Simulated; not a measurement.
# LaO, r2SCAN: a self-consistent calculation at fixed positions

Program: an electronic-structure code (development build), plane waves with its own PAW datasets. The cell is a known structure type with other elements put in, at an estimated volume. It was generated, and needn't be a real material.

## Input

Lengths are in Å, energies in eV and positions fractional. Keys for the starting density, mixing and convergence are left out.

```yaml
crystal:
  lattice:
    - [0.0, 2.702798, 2.702798]
    - [2.702798, 0.0, 2.702798]
    - [2.702798, 2.702798, 0.0]
  atoms:
    - { symbol: La, position: [0.0, 0.0, 0.0] }
    - { symbol: O, position: [0.5, 0.5, 0.5] }
kpoints:
  mp_grid: { grid: [6, 6, 6], shift: [0.0, 0.0, 0.0] }
magnetization:
  spin_polarized: false
scf:
  occupations: { method: methfessel_paxton, width: 0.2176 }
  lower_state_search: "off"
hamiltonian:
  pseudopotentials: { kind: paw }
  xc: r2scan
basis:
  ecutwfc: 500
```

## Result

- Free energy: -6836.5343 eV per cell, -3418.2671 eV per atom (its zero depends on the PAW datasets)
- Energy extrapolated to zero smearing: -6836.5346 eV per cell
- Valence electrons: 17
- k-points at the start of the run: 16
- Spin: not polarised

Electrons near each atom are the smooth valence density's integral over a sphere (radii in Å: La 1.40, O 0.95). The spheres may overlap, only waves up to 11 Å⁻¹ are summed, and the values aren't ionic charges.

| Atom | Electrons |
|---|---|
| La 1 | 8.20 |
| O 2 | 5.59 |

Long-wave Fourier components of the smooth valence density, as its integral over the cell times exp(-iG·r), in electrons:

| h k l | d, Å | Re | Im |
|---|---|---|---|
| 0 0 1 | 3.121 | -0.38 | 0.00 |
| 0 1 0 | 3.121 | -0.38 | 0.00 |
| 1 0 0 | 3.121 | -0.38 | 0.00 |
| 1 1 1 | 3.121 | -0.38 | 0.00 |
| 0 1 1 | 2.703 | 7.50 | 0.00 |
| 1 0 1 | 2.703 | 7.50 | 0.00 |
| 1 1 0 | 2.703 | 7.50 | 0.00 |
| 0 1 -1 | 1.911 | 3.94 | 0.00 |
| 1 0 -1 | 1.911 | 3.94 | 0.00 |
| 1 1 2 | 1.911 | 3.94 | 0.00 |
| 1 -1 0 | 1.911 | 3.94 | 0.00 |
| 1 2 1 | 1.911 | 3.94 | 0.00 |
| 2 1 1 | 1.911 | 3.94 | 0.00 |
| 0 1 2 | 1.630 | -1.67 | 0.00 |

This state isn't known to be the ground state.
